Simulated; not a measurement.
# Tm2As2, PBE: a self-consistent calculation at fixed positions

Program: an electronic-structure code (development build), plane waves with its own PAW datasets. The cell is strained, with displaced atoms. It was generated, and needn't be a real material.

## Input

Lengths are in Å, energies in eV and positions fractional. Keys for the starting density, mixing and convergence are left out.

```yaml
crystal:
  lattice:
    - [-2.937765, 0.047791, 2.997101]
    - [2.888014, 0.043714, 2.94735]
    - [-0.004077, 5.632961, 0.091504]
  atoms:
    - { symbol: Tm, position: [0.963935, 0.037363, 0.002921] }
    - { symbol: Tm, position: [0.45563, 0.48998, 0.503654] }
    - { symbol: As, position: [0.014605, 0.964888, 0.504412] }
    - { symbol: As, position: [0.488426, 0.491255, 0.982041] }
kpoints:
  mp_grid: { grid: [4, 5, 3], shift: [0.0, 0.0, 0.5] }
magnetization:
  spin_polarized: false
scf:
  occupations: { method: fermi_dirac }
  lower_state_search: "off"
hamiltonian:
  pseudopotentials: { kind: paw }
  xc: pbe
basis:
  ecutwfc: 420
```

## Result

- Free energy: -35539.5209 eV per cell, -8884.8802 eV per atom (its zero depends on the PAW datasets)
- Energy extrapolated to zero smearing: -35539.1608 eV per cell
- Valence electrons: 76
- k-points at the start of the run: 31
- Spin: not polarised

Electrons near each atom are the smooth valence density's integral over a sphere (radii in Å: Tm 1.40, As 1.40). The spheres may overlap, only waves up to 11 Å⁻¹ are summed, and the values aren't ionic charges.

| Atom | Electrons |
|---|---|
| Tm 1 | 20.86 |
| Tm 2 | 20.89 |
| As 3 | 14.20 |
| As 4 | 14.20 |

Long-wave Fourier components of the smooth valence density, as its integral over the cell times exp(-iG·r), in electrons:

| h k l | d, Å | Re | Im |
|---|---|---|---|
| 0 0 1 | 5.631 | -0.08 | 1.97 |
| 1 0 0 | 4.195 | 0.21 | -2.94 |
| 0 1 0 | 4.125 | -0.74 | -3.45 |
| 1 0 1 | 3.402 | 11.1 | 7.04 |
| 0 1 1 | 3.362 | 11.5 | -7.45 |
| 1 0 -1 | 3.328 | 10.5 | 10.1 |
| 0 1 -1 | 3.294 | 11.5 | -4.17 |
| 1 1 0 | 2.971 | 50.3 | 7.68 |
| 1 -1 0 | 2.913 | 48.2 | 7.28 |
| 0 0 2 | 2.815 | 49.2 | 0.39 |
| 1 1 1 | 2.663 | 0.51 | -3.68 |
| 1 1 -1 | 2.594 | 1.06 | -6.26 |
| 1 -1 1 | 2.588 | -0.67 | 7.59 |
| 1 -1 -1 | 2.586 | -0.88 | 4.89 |

This state isn't known to be the ground state.
